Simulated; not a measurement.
# Ga2LiAl2, ωPBEh: a self-consistent calculation at fixed positions

Program: an electronic-structure code (development build), plane waves with its own PAW datasets. The cell is a known structure type with other elements put in, then strained and with its atoms displaced. It was generated, and needn't be a real material.

## Input

Lengths are in Å, energies in eV and positions fractional. Keys for the starting density, mixing and convergence are left out.

```yaml
crystal:
  lattice:
    - [-0.013038, 4.147221, -0.150908]
    - [3.867618, -0.013038, -0.100272]
    - [2.05638, 2.261371, -5.2341]
  atoms:
    - { symbol: Ga, position: [0.351826, 0.363361, 0.239398] }
    - { symbol: Ga, position: [0.611087, 0.620943, 0.7662] }
    - { symbol: Li, position: [0.010437, 0.996513, 0.977928] }
    - { symbol: Al, position: [0.731505, 0.264155, 0.491076] }
    - { symbol: Al, position: [0.218908, 0.758259, 0.511397] }
kpoints:
  mp_grid: { grid: [3, 3, 2], shift: [0, 0, 0] }
magnetization:
  spin_polarized: false
scf:
  occupations: { method: fermi_dirac }
hamiltonian:
  pseudopotentials: { kind: paw }
  xc: wpbeh
basis:
  ecutwfc: 420
```

## Result

The hybrid ran on the mesh above. Its free energy and density were then corrected to a 5×5×4 mesh, by adding the change that a PBE run showed between the two meshes.

- Free energy: -8848.0010 eV per cell, -1769.6002 eV per atom (its zero depends on the PAW datasets)
- Valence electrons: 35
- k-points at the start of the run: 10
- Spin: not polarised

Electrons near each atom are the smooth valence density's integral over a sphere (radii in Å: Ga 1.40, Li 1.40, Al 1.40). The spheres may overlap, only waves up to 11 Å⁻¹ are summed, and the values aren't ionic charges.

| Atom | Electrons |
|---|---|
| Ga 1 | 12.50 |
| Ga 2 | 12.50 |
| Li 3 | 2.52 |
| Al 4 | 2.45 |
| Al 5 | 2.51 |

Long-wave Fourier components of the smooth valence density, as its integral over the cell times exp(-iG·r), in electrons:

| h k l | d, Å | Re | Im |
|---|---|---|---|
| 0 0 1 | 5.093 | 0.79 | 0.33 |
| 1 0 1 | 3.938 | -14.1 | -1.45 |
| 1 0 0 | 3.738 | -11.7 | -1.75 |
| 0 1 1 | 3.676 | -13.9 | -0.16 |
| 0 1 0 | 3.552 | -11.8 | -0.63 |
| 1 -1 0 | 2.837 | 18.6 | 0.82 |
| 1 1 1 | 2.811 | 18.2 | 2.68 |
| 1 0 2 | 2.727 | 11.3 | 1.14 |
| 0 1 2 | 2.618 | 11.1 | 0.65 |
| 1 1 2 | 2.558 | 5.60 | 0.88 |
| 0 0 2 | 2.546 | -14.3 | 1.03 |
| 1 0 -1 | 2.534 | 12.6 | 1.12 |
| 1 -1 1 | 2.493 | 3.30 | 0.23 |
| 0 1 -1 | 2.488 | 12.4 | 0.55 |

This state isn't known to be the ground state.
